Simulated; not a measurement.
# Sb2Cd2Br2S4, r2SCAN with spin-orbit coupling: a self-consistent calculation at fixed positions

Program: an electronic-structure code (development build), plane waves with its own PAW datasets. The cell is strained, with displaced atoms. It was generated, and needn't be a real material.

## Input

Lengths are in Å, energies in eV and positions fractional. Keys for the starting density, mixing and convergence are left out.

```yaml
crystal:
  lattice:
    - [0.195273, 3.894147, 0.122429]
    - [6.249045, -1.625725, -0.084806]
    - [0.218837, -0.291534, -10.019433]
  atoms:
    - { symbol: Sb, position: [0.289842, 0.569624, 0.307771] }
    - { symbol: Sb, position: [0.705035, 0.404246, 0.690104] }
    - { symbol: Cd, position: [0.993997, 0.003981, 0.996675] }
    - { symbol: Cd, position: [0.017133, 0.01335, 0.505361] }
    - { symbol: Br, position: [0.375312, 0.738076, 0.918794] }
    - { symbol: Br, position: [0.6629, 0.283436, 0.076441] }
    - { symbol: S, position: [0.330887, 0.687805, 0.550693] }
    - { symbol: S, position: [0.644468, 0.285971, 0.450424] }
    - { symbol: S, position: [0.901927, 0.822412, 0.258792] }
    - { symbol: S, position: [0.068764, 0.166202, 0.740759] }
kpoints:
  mp_grid: { grid: [5, 3, 2], shift: [0.5, 0.5, 0.5] }
magnetization:
  noncollinear: true
  spin_orbit: true
scf:
  occupations: { method: fermi_dirac, width: 0.0695 }
hamiltonian:
  pseudopotentials: { kind: paw_fr }
  xc: r2scan
basis:
  ecutwfc: 500
```

## Result

- Free energy: -38703.1886 eV per cell, -3870.3189 eV per atom (its zero depends on the PAW datasets)
- Energy extrapolated to zero smearing: -38703.1886 eV per cell
- Valence electrons: 108
- k-points at the start of the run: 15
- Spin: spinor wavefunctions, with every site's spin moment under 0.01 μB

Electrons near each atom are the smooth valence density's integral over a sphere (radii in Å: Sb 1.40, Cd 1.40, Br 1.40, S 1.32). The spheres may overlap, only waves up to 11 Å⁻¹ are summed, and the values aren't ionic charges.

| Atom | Electrons |
|---|---|
| Sb 1 | 12.92 |
| Sb 2 | 13.01 |
| Cd 3 | 18.61 |
| Cd 4 | 18.67 |
| Br 5 | 6.12 |
| Br 6 | 6.11 |
| S 7 | 5.30 |
| S 8 | 5.37 |
| S 9 | 5.34 |
| S 10 | 5.48 |

Long-wave Fourier components of the smooth valence density, as the integral over the cell of the density times exp(-iG·r), in electrons:

| h k l | d, Å | Re | Im |
|---|---|---|---|
| 0 0 1 | 10.004 | -9.97 | 1.18 |
| 0 1 0 | 6.320 | 13.6 | -3.71 |
| 0 1 1 | 5.417 | 20.4 | 4.23 |
| 0 1 -1 | 5.272 | -2.89 | -0.32 |
| 0 0 2 | 5.002 | 20.4 | -0.60 |
| 0 1 2 | 3.981 | 27.9 | -1.13 |
| 0 1 -2 | 3.866 | 48.7 | -1.11 |
| 1 0 0 | 3.814 | 22.4 | -0.25 |
| 1 0 -1 | 3.627 | 11.1 | 2.33 |
| 1 -1 0 | 3.602 | 21.1 | 1.55 |
| 1 0 1 | 3.504 | -8.91 | 3.36 |
| 1 -1 -1 | 3.463 | -9.20 | 1.90 |
| 0 0 3 | 3.335 | 15.0 | 2.74 |
| 1 -1 1 | 3.320 | 10.9 | 0.95 |

This state isn't known to be the ground state.
